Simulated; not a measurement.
# Lu2Si2Au2, PBE: a self-consistent calculation at fixed positions

Program: an electronic-structure code (development build), plane waves with its own PAW datasets. The cell is strained, with displaced atoms. It was generated, and needn't be a real material.

## Input

Lengths are in Å, energies in eV and positions fractional. Keys for the starting density, mixing and convergence are left out.

```yaml
crystal:
  lattice:
    - [2.247856, 3.785271, -0.019449]
    - [-2.18252, 3.747549, -0.084612]
    - [0.109207, -0.100687, 7.220781]
  atoms:
    - { symbol: Lu, position: [0.993948, 0.019198, 0.002091] }
    - { symbol: Lu, position: [0.998048, 0.004004, 0.496297] }
    - { symbol: Si, position: [0.328844, 0.329876, 0.300025] }
    - { symbol: Si, position: [0.342699, 0.315132, 0.70075] }
    - { symbol: Au, position: [0.688916, 0.671919, 0.210229] }
    - { symbol: Au, position: [0.690194, 0.644291, 0.781908] }
kpoints:
  mp_grid: { grid: [5, 5, 3], shift: [0.5, 0.0, 0.0] }
magnetization:
  spin_polarized: false
scf:
  occupations: { method: fermi_dirac }
  lower_state_search: "off"
hamiltonian:
  pseudopotentials: { kind: paw }
  xc: pbe
basis:
  ecutwfc: 420
```

## Result

- Free energy: -57039.4394 eV per cell, -9506.5732 eV per atom (its zero depends on the PAW datasets)
- Energy extrapolated to zero smearing: -57039.4215 eV per cell
- Valence electrons: 96
- k-points at the start of the run: 38
- Spin: not polarised

Electrons near each atom are the smooth valence density's integral over a sphere (radii in Å: Lu 1.40, Si 1.40, Au 1.40). The spheres may overlap, only waves up to 11 Å⁻¹ are summed, and the values aren't ionic charges.

| Atom | Electrons |
|---|---|
| Lu 1 | 22.84 |
| Lu 2 | 22.89 |
| Si 3 | 3.37 |
| Si 4 | 3.35 |
| Au 5 | 18.01 |
| Au 6 | 17.99 |

Long-wave Fourier components of the smooth valence density, as the integral over the cell of the density times exp(-iG·r), in electrons:

| h k l | d, Å | Re | Im |
|---|---|---|---|
| 0 0 1 | 7.216 | 5.76 | -0.64 |
| 1 0 0 | 3.847 | 26.5 | 23.9 |
| 0 1 0 | 3.788 | 21.7 | 17.2 |
| 1 1 0 | 3.765 | 20.6 | -21.4 |
| 0 0 2 | 3.608 | 10.9 | -0.80 |
| 1 0 1 | 3.412 | -1.91 | 5.95 |
| 0 1 -1 | 3.410 | -3.95 | 6.44 |
| 1 0 -1 | 3.378 | -1.45 | 7.36 |
| 1 1 -1 | 3.377 | -4.21 | -7.64 |
| 1 1 1 | 3.300 | -1.59 | -5.65 |
| 0 1 1 | 3.300 | -1.71 | 1.41 |
| 0 1 -2 | 2.666 | 41.2 | -17.0 |
| 1 0 2 | 2.647 | 39.9 | -14.7 |
| 1 1 -2 | 2.642 | 43.1 | 11.2 |

This state isn't known to be the ground state.
